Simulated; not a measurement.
# Cu2Al2Br8, r2SCAN: a self-consistent calculation at fixed positions

Program: an electronic-structure code (development build), plane waves with its own PAW datasets. The cell matches entry 4322712 of the Crystallography Open Database, at 1.033 times its volume per atom.

## Input

Lengths are in Å, energies in eV and positions fractional. Keys for the starting density, mixing and convergence are left out.

```yaml
crystal:
  lattice:
    - [5.794432, 0.0, 0.0]
    - [0.0, 5.794432, 0.0]
    - [0.0, 0.0, 10.719917]
  atoms:
    - { symbol: Cu, position: [0.5, 0.5, 0.5] }
    - { symbol: Cu, position: [0.5, 0.5, 0.0] }
    - { symbol: Al, position: [0.5, 0.0, 0.25] }
    - { symbol: Al, position: [0.0, 0.5, 0.75] }
    - { symbol: Br, position: [0.74091, 0.22883, 0.37257] }
    - { symbol: Br, position: [0.22883, 0.25909, 0.62743] }
    - { symbol: Br, position: [0.25909, 0.77117, 0.37257] }
    - { symbol: Br, position: [0.77117, 0.74091, 0.62743] }
    - { symbol: Br, position: [0.74091, 0.77117, 0.12743] }
    - { symbol: Br, position: [0.22883, 0.74091, 0.87257] }
    - { symbol: Br, position: [0.25909, 0.22883, 0.12743] }
    - { symbol: Br, position: [0.77117, 0.25909, 0.87257] }
kpoints:
  mp_grid: { grid: [3, 3, 2], shift: [0.5, 0.5, 0.0] }
magnetization:
  spin_polarized: false
scf:
  occupations: { method: fermi_dirac, width: 0.037 }
  lower_state_search: "off"
hamiltonian:
  pseudopotentials: { kind: paw }
  xc: r2scan
basis:
  ecutwfc: 500
```

## Result

- Free energy: -36697.9931 eV per cell, -3058.1661 eV per atom (its zero depends on the PAW datasets)
- Energy extrapolated to zero smearing: -36697.9931 eV per cell
- Valence electrons: 100
- k-points at the start of the run: 6
- Spin: not polarised

Electrons near each atom are the smooth valence density's integral over a sphere (radii in Å: Cu 1.40, Al 1.40, Br 1.40). The spheres may overlap, only waves up to 11 Å⁻¹ are summed, and the values aren't ionic charges.

| Atom | Electrons |
|---|---|
| Cu 1 | 18.35 |
| Cu 2 | 18.35 |
| Al 3 | 2.30 |
| Al 4 | 2.30 |
| Br 5 | 6.17 |
| Br 6 | 6.17 |
| Br 7 | 6.17 |
| Br 8 | 6.17 |
| Br 9 | 6.17 |
| Br 10 | 6.17 |
| Br 11 | 6.17 |
| Br 12 | 6.17 |

Long-wave Fourier components of the smooth valence density, as its integral over the cell times exp(-iG·r), in electrons:

| h k l | d, Å | Re | Im |
|---|---|---|---|
| 0 1 0 | 5.794 | -33.3 | 0.00 |
| 1 0 0 | 5.794 | -33.3 | 0.00 |
| 0 0 2 | 5.360 | 29.9 | 0.00 |
| 0 1 1 | 5.097 | 0.00 | -5.77 |
| 0 1 -1 | 5.097 | 0.00 | 5.77 |
| 1 0 1 | 5.097 | 0.00 | 5.77 |
| 1 0 -1 | 5.097 | 0.00 | -5.77 |
| 1 1 0 | 4.097 | 30.3 | 0.00 |
| 1 -1 0 | 4.097 | 30.3 | 0.00 |
| 0 1 2 | 3.935 | -32.1 | 0.00 |
| 0 1 -2 | 3.935 | -32.1 | 0.00 |
| 1 0 2 | 3.935 | -32.1 | 0.00 |
| 1 0 -2 | 3.935 | -32.1 | 0.00 |
| 1 1 2 | 3.255 | 31.4 | 26.0 |

This state isn't known to be the ground state.
